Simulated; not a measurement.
# CaC2H6, a composed functional: a self-consistent calculation at fixed positions

Program: an electronic-structure code (development build), plane waves with its own PAW datasets. The system is an isolated atom, molecule or cluster in a periodic box.

## Input

Lengths are in Å, energies in eV and positions fractional. Keys for the starting density, mixing and convergence are left out.

```yaml
crystal:
  lattice:
    - [16.069934, 0.0, 0.0]
    - [0.0, 16.069934, 0.0]
    - [0.0, 0.0, 16.069934]
  atoms:
    - { symbol: Ca, position: [0.5, 0.5, 0.5] }
    - { symbol: C, position: [0.617005221, 0.5, 0.581170093] }
    - { symbol: H, position: [0.598899996, 0.5, 0.646537597] }
    - { symbol: H, position: [0.653644655, 0.444549397, 0.567624161] }
    - { symbol: H, position: [0.653644655, 0.555450603, 0.567624161] }
    - { symbol: C, position: [0.382994779, 0.5, 0.581170093] }
    - { symbol: H, position: [0.401100004, 0.5, 0.646537597] }
    - { symbol: H, position: [0.346355345, 0.555450603, 0.567624161] }
    - { symbol: H, position: [0.346355345, 0.444549397, 0.567624161] }
kpoints:
  mp_grid: { grid: [1, 1, 1], shift: [0, 0, 0] }
magnetization:
  spin_polarized: false
scf:
  occupations: { method: fermi_dirac }
hamiltonian:
  pseudopotentials: { kind: paw }
  xc:
    exchange: pbe
    correlation: pbe
    exx: { coeff: 0.393, omega: 0.251 }
basis:
  ecutwfc: 420
```

## Result

- Free energy: -2415.0628 eV per cell, -268.3403 eV per atom (its zero depends on the PAW datasets)
- Valence electrons: 24
- k-points at the start of the run: 1
- Spin: not polarised

Electrons near each atom are the smooth valence density's integral over a sphere (radii in Å: Ca 1.40, C 1.06, H 0.66). The spheres may overlap, only waves up to 11 Å⁻¹ are summed, and the values aren't ionic charges.

| Atom | Electrons |
|---|---|
| Ca 1 | 8.58 |
| C 2 | 4.43 |
| H 3 | 0.87 |
| H 4 | 0.87 |
| H 5 | 0.87 |
| C 6 | 4.43 |
| H 7 | 0.87 |
| H 8 | 0.87 |
| H 9 | 0.87 |

Long-wave Fourier components of the smooth valence density, as its integral over the cell times exp(-iG·r), in electrons:

| h k l | d, Å | Re | Im |
|---|---|---|---|
| 0 0 1 | 16.070 | -21.3 | 7.49 |
| 0 1 0 | 16.070 | -23.3 | 0.00 |
| 1 0 0 | 16.070 | -19.2 | 0.00 |
| 0 1 1 | 11.363 | 20.7 | -7.25 |
| 0 1 -1 | 11.363 | 20.7 | 7.25 |
| 1 0 1 | 11.363 | 17.3 | -5.29 |
| 1 0 -1 | 11.363 | 17.3 | 5.29 |
| 1 1 0 | 11.363 | 18.7 | 0.00 |
| 1 -1 0 | 11.363 | 18.7 | 0.00 |
| 1 1 1 | 9.278 | -16.8 | 5.13 |
| 1 1 -1 | 9.278 | -16.8 | -5.13 |
| 1 -1 1 | 9.278 | -16.8 | 5.13 |
| 1 -1 -1 | 9.278 | -16.8 | -5.13 |
| 0 0 2 | 8.035 | 14.8 | -11.7 |

This state isn't known to be the ground state.
